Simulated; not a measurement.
# K2As2Sn2, a composed functional: a self-consistent calculation at fixed positions

Program: an electronic-structure code (development build), plane waves with its own PAW datasets. The cell is a known structure type with other elements put in, at an estimated volume, with no exact symmetry. It was generated, and needn't be a real material.

## Input

Lengths are in Å, energies in eV and positions fractional. Keys for the starting density, mixing and convergence are left out.

```yaml
crystal:
  lattice:
    - [4.1794059, -0.08113903, -0.05593802]
    - [-2.15997224, 3.71001825, 0.05554969]
    - [-0.17511329, 0.09969886, 13.67553093]
  atoms:
    - { symbol: K, position: [0.386208, 0.593792, 0.99292] }
    - { symbol: K, position: [0.643418, 0.326215, 0.494782] }
    - { symbol: As, position: [0.319081, 0.653634, 0.689324] }
    - { symbol: As, position: [0.672882, 0.284519, 0.17093] }
    - { symbol: Sn, position: [0.997314, 0.991128, 0.294912] }
    - { symbol: Sn, position: [0.9623, 0.934013, 0.791284] }
kpoints:
  mp_grid: { grid: [5, 5, 2], shift: [0.5, 0.0, 0.0] }
magnetization:
  spin_polarized: false
scf:
  occupations: { method: fermi_dirac }
  lower_state_search: "off"
hamiltonian:
  pseudopotentials: { kind: paw }
  xc: { exchange: rpw86, correlation: pbe }
basis:
  ecutwfc: 420
```

## Result

- Free energy: -25037.5418 eV per cell, -4172.9236 eV per atom (its zero depends on the PAW datasets)
- Energy extrapolated to zero smearing: -25037.5370 eV per cell
- Valence electrons: 76
- k-points at the start of the run: 26
- Spin: not polarised

Electrons near each atom are the smooth valence density's integral over a sphere (radii in Å: K 1.40, As 1.40, Sn 1.40). The spheres may overlap, only waves up to 11 Å⁻¹ are summed, and the values aren't ionic charges.

| Atom | Electrons |
|---|---|
| K 1 | 7.83 |
| K 2 | 7.82 |
| As 3 | 13.96 |
| As 4 | 13.85 |
| Sn 5 | 12.10 |
| Sn 6 | 12.19 |

Long-wave Fourier components of the smooth valence density, as the integral over the cell of the density times exp(-iG·r), in electrons:

| h k l | d, Å | Re | Im |
|---|---|---|---|
| 0 0 1 | 13.671 | 1.25 | 0.90 |
| 0 0 2 | 6.835 | -23.3 | -7.20 |
| 0 0 3 | 4.557 | -0.61 | -4.39 |
| 1 -1 0 | 3.690 | 3.63 | 0.71 |
| 0 1 0 | 3.667 | 1.71 | 0.71 |
| 1 -1 -1 | 3.590 | 16.3 | 1.15 |
| 1 0 0 | 3.571 | 0.57 | 2.77 |
| 0 1 1 | 3.554 | -22.8 | -4.05 |
| 1 -1 1 | 3.536 | -12.8 | 5.77 |
| 0 1 -1 | 3.530 | 20.1 | 5.10 |
| 1 0 -1 | 3.468 | -18.0 | 0.76 |
| 1 0 1 | 3.442 | 14.5 | 0.68 |
| 0 0 4 | 3.418 | 15.3 | 6.66 |
| 1 -1 -2 | 3.288 | -8.73 | -20.6 |

This state isn't known to be the ground state.
